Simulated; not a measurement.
# NLi3, r2SCAN: a self-consistent calculation at fixed positions

Program: an electronic-structure code (development build), plane waves with its own PAW datasets. The cell matches entry 1544904 of the Crystallography Open Database, at 1.034 times its volume per atom.

## Input

Lengths are in Å, energies in eV and positions fractional. Keys for the starting density, mixing and convergence are left out.

```yaml
crystal:
  lattice:
    - [1.846304, 3.197888, 0.0]
    - [-1.846304, 3.197888, 0.0]
    - [0.0, 0.0, 3.908988]
  atoms:
    - { symbol: "N", position: [0.0, 0.0, 0.0] }
    - { symbol: Li, position: [0.0, 0.0, 0.5] }
    - { symbol: Li, position: [0.33333, 0.33334, 0.0] }
    - { symbol: Li, position: [0.66667, 0.66666, 0.0] }
kpoints:
  mp_grid: { grid: [6, 6, 5], shift: [0.0, 0.0, 0.0] }
magnetization:
  spin_polarized: false
scf:
  occupations: { method: fermi_dirac, width: 0.0882 }
  lower_state_search: "off"
hamiltonian:
  pseudopotentials: { kind: paw }
  xc: r2scan
basis:
  ecutwfc: 500
```

## Result

- Free energy: -1001.9706 eV per cell, -250.4926 eV per atom (its zero depends on the PAW datasets)
- Energy extrapolated to zero smearing: -1001.9705 eV per cell
- Valence electrons: 14
- k-points at the start of the run: 21
- Spin: not polarised

Electrons near each atom are the smooth valence density's integral over a sphere (radii in Å: N 1.02, Li 1.40). The spheres may overlap, only waves up to 11 Å⁻¹ are summed, and the values aren't ionic charges.

| Atom | Electrons |
|---|---|
| N 1 | 4.77 |
| Li 2 | 3.26 |
| Li 3 | 3.22 |
| Li 4 | 3.22 |

Long-wave Fourier components of the smooth valence density, as its integral over the cell times exp(-iG·r), in electrons:

| h k l | d, Å | Re | Im |
|---|---|---|---|
| 0 0 1 | 3.909 | 6.57 | 0.00 |
| 0 1 0 | 3.198 | 3.84 | 0.00 |
| 1 1 0 | 3.198 | 3.84 | 0.00 |
| 1 0 0 | 3.198 | 3.84 | 0.00 |
| 0 1 1 | 2.475 | -0.55 | 0.00 |
| 0 1 -1 | 2.475 | -0.55 | 0.00 |
| 1 0 1 | 2.475 | -0.55 | 0.00 |
| 1 0 -1 | 2.475 | -0.55 | 0.00 |
| 1 1 1 | 2.475 | -0.55 | 0.00 |
| 1 1 -1 | 2.475 | -0.55 | 0.00 |
| 0 0 2 | 1.954 | 6.29 | 0.00 |
| 1 2 0 | 1.846 | 5.89 | 0.00 |
| 1 -1 0 | 1.846 | 5.89 | 0.00 |
| 2 1 0 | 1.846 | 5.89 | 0.00 |

This state isn't known to be the ground state.
